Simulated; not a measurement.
# Ir2LiSn8, a composed functional: a self-consistent calculation at fixed positions

Program: an electronic-structure code (development build), plane waves with its own PAW datasets. The cell is a crystal's, with a point defect. It was generated, and needn't be a real material.

## Input

Lengths are in Å, energies in eV and positions fractional. Keys for the starting density, mixing and convergence are left out.

```yaml
crystal:
  lattice:
    - [-0.016733, 6.543838, -0.120881]
    - [6.41959, -0.016733, 0.003954]
    - [3.198025, 3.367596, -5.722535]
  atoms:
    - { symbol: Ir, position: [0.242472, 0.242504, 0.51208] }
    - { symbol: Ir, position: [0.764799, 0.76521, 0.488276] }
    - { symbol: Li, position: [0.986101, 0.001597, 0.009785] }
    - { symbol: Sn, position: [0.691605, 0.538903, 0.275028] }
    - { symbol: Sn, position: [0.536667, 0.029093, 0.267119] }
    - { symbol: Sn, position: [0.022966, 0.227452, 0.269374] }
    - { symbol: Sn, position: [0.202744, 0.711716, 0.264796] }
    - { symbol: Sn, position: [0.783717, 0.293644, 0.716625] }
    - { symbol: Sn, position: [0.977688, 0.790802, 0.736883] }
    - { symbol: Sn, position: [0.464723, 0.972754, 0.738592] }
    - { symbol: Sn, position: [0.277641, 0.486219, 0.730138] }
kpoints:
  mp_grid: { grid: [3, 3, 3], shift: [0.0, 0.5, 0.0] }
magnetization:
  spin_polarized: false
scf:
  occupations: { method: fermi_dirac }
  lower_state_search: "off"
hamiltonian:
  pseudopotentials: { kind: paw }
  xc: { exchange: { rpw86: 0.75, b88: 0.25 }, correlation: lyp }
basis:
  ecutwfc: 420
```

## Result

- Free energy: -72682.9836 eV per cell, -6607.5440 eV per atom (its zero depends on the PAW datasets)
- Energy extrapolated to zero smearing: -72682.9314 eV per cell
- Valence electrons: 149
- k-points at the start of the run: 14
- Spin: not polarised

Electrons near each atom are the smooth valence density's integral over a sphere (radii in Å: Ir 1.40, Li 1.40, Sn 1.40). The spheres may overlap, only waves up to 11 Å⁻¹ are summed, and the values aren't ionic charges.

| Atom | Electrons |
|---|---|
| Ir 1 | 16.10 |
| Ir 2 | 16.10 |
| Li 3 | 2.96 |
| Sn 4 | 12.40 |
| Sn 5 | 12.37 |
| Sn 6 | 12.37 |
| Sn 7 | 12.38 |
| Sn 8 | 12.39 |
| Sn 9 | 12.40 |
| Sn 10 | 12.39 |
| Sn 11 | 12.39 |

Long-wave Fourier components of the smooth valence density, as its integral over the cell times exp(-iG·r), in electrons:

| h k l | d, Å | Re | Im |
|---|---|---|---|
| 1 0 1 | 5.756 | 4.21 | -0.45 |
| 0 0 1 | 5.661 | -37.8 | -0.19 |
| 0 1 0 | 5.587 | 3.23 | 1.44 |
| 0 1 1 | 5.582 | 3.44 | 2.03 |
| 1 0 0 | 5.575 | 4.50 | -0.12 |
| 1 -1 0 | 4.593 | 2.34 | 0.93 |
| 1 1 1 | 4.570 | 3.87 | 0.76 |
| 1 -1 1 | 3.614 | -16.6 | -1.86 |
| 1 1 2 | 3.600 | -17.7 | -2.57 |
| 1 -1 -1 | 3.521 | -20.1 | 1.92 |
| 1 1 0 | 3.513 | -18.6 | 1.80 |
| 1 0 2 | 3.322 | 0.45 | 0.13 |
| 2 0 1 | 3.270 | -4.70 | -2.46 |
| 0 1 -1 | 3.255 | 0.51 | 0.81 |

This state isn't known to be the ground state.
